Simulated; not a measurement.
# Lu8I8O8, r2SCAN: a self-consistent calculation at fixed positions

Program: an electronic-structure code (development build), plane waves with its own PAW datasets. The cell is a slab in vacuum. It was generated, and needn't be a real material.

## Input

Lengths are in Å, energies in eV and positions fractional. Keys for the starting density, mixing and convergence are left out.

```yaml
crystal:
  lattice:
    - [3.993463, 0.0, 0.0]
    - [-0.010632, 9.489259, 0.0]
    - [0.0, 0.0, 28.756672]
  atoms:
    - { symbol: Lu, position: [0.743828, 0.38685, 0.030822] }
    - { symbol: Lu, position: [0.769917, 0.379091, 0.173577] }
    - { symbol: Lu, position: [0.812358, 0.37383, 0.308063] }
    - { symbol: Lu, position: [0.813966, 0.37636, 0.445051] }
    - { symbol: Lu, position: [0.271896, 0.615252, 0.105058] }
    - { symbol: Lu, position: [0.289817, 0.606689, 0.243189] }
    - { symbol: Lu, position: [0.313767, 0.609902, 0.375157] }
    - { symbol: Lu, position: [0.343125, 0.602483, 0.518522] }
    - { symbol: I, position: [0.264966, 0.185498, 0.102882] }
    - { symbol: I, position: [0.286788, 0.172957, 0.241958] }
    - { symbol: I, position: [0.29201, 0.164137, 0.378897] }
    - { symbol: I, position: [0.334439, 0.161149, 0.513808] }
    - { symbol: I, position: [0.746226, 0.81137, 0.035261] }
    - { symbol: I, position: [0.770706, 0.820091, 0.172191] }
    - { symbol: I, position: [0.798573, 0.822878, 0.306835] }
    - { symbol: I, position: [0.83199, 0.808908, 0.444434] }
    - { symbol: O, position: [0.254079, 0.493809, 0.035172] }
    - { symbol: O, position: [0.286356, 0.491938, 0.171373] }
    - { symbol: O, position: [0.305944, 0.496633, 0.307062] }
    - { symbol: O, position: [0.333142, 0.486172, 0.445317] }
    - { symbol: O, position: [0.759789, 0.491476, 0.101803] }
    - { symbol: O, position: [0.785716, 0.495243, 0.239974] }
    - { symbol: O, position: [0.816154, 0.487131, 0.378357] }
    - { symbol: O, position: [0.838144, 0.48193, 0.513817] }
kpoints:
  mp_grid: { grid: [5, 2, 1], shift: [0.0, 0.5, 0.0] }
magnetization:
  spin_polarized: false
scf:
  occupations: { method: gaussian, width: 0.2787 }
  lower_state_search: "off"
hamiltonian:
  pseudopotentials: { kind: paw }
  xc: r2scan
basis:
  ecutwfc: 500
```

## Result

- Free energy: -182763.3344 eV per cell, -7615.1389 eV per atom (its zero depends on the PAW datasets)
- Energy extrapolated to zero smearing: -182763.2995 eV per cell
- Valence electrons: 384
- k-points at the start of the run: 5
- Spin: not polarised

Electrons near each atom are the smooth valence density's integral over a sphere (radii in Å: Lu 1.40, I 1.40, O 0.95). The spheres may overlap, only waves up to 11 Å⁻¹ are summed, and the values aren't ionic charges.

| Atom | Electrons |
|---|---|
| Lu 1 | 22.74 |
| Lu 2 | 22.84 |
| Lu 3 | 22.77 |
| Lu 4 | 22.89 |
| Lu 5 | 22.77 |
| Lu 6 | 22.90 |
| Lu 7 | 22.78 |
| Lu 8 | 22.63 |
| I 9 | 15.11 |
| I 10 | 15.13 |
| I 11 | 15.12 |
| I 12 | 15.08 |
| I 13 | 15.10 |
| I 14 | 15.12 |
| I 15 | 15.11 |
| I 16 | 15.09 |
| O 17 | 5.66 |
| O 18 | 5.75 |
| O 19 | 5.79 |
| O 20 | 5.72 |
| O 21 | 5.72 |
| O 22 | 5.77 |
| O 23 | 5.75 |
| O 24 | 5.64 |

Long-wave Fourier components of the smooth valence density, as the integral over the cell of the density times exp(-iG·r), in electrons:

| h k l | d, Å | Re | Im |
|---|---|---|---|
| 0 0 1 | 28.757 | -34.2 | -218 |
| 0 0 2 | 14.378 | 30.1 | -9.06 |
| 0 0 3 | 9.586 | -27.4 | -56.4 |
| 0 1 0 | 9.489 | -133 | -5.92 |
| 0 1 1 | 9.011 | 6.02 | 76.8 |
| 0 1 -1 | 9.011 | 12.6 | -72.5 |
| 0 1 2 | 7.920 | -9.41 | 4.07 |
| 0 1 -2 | 7.920 | -13.8 | -6.17 |
| 0 0 4 | 7.189 | 29.2 | -21.1 |
| 0 1 3 | 6.744 | 8.14 | 20.2 |
| 0 1 -3 | 6.744 | 9.90 | -18.3 |
| 0 0 5 | 5.751 | -22.3 | -23.8 |
| 0 1 4 | 5.730 | -7.17 | 4.71 |
| 0 1 -4 | 5.730 | -15.8 | -12.1 |

This state isn't known to be the ground state.
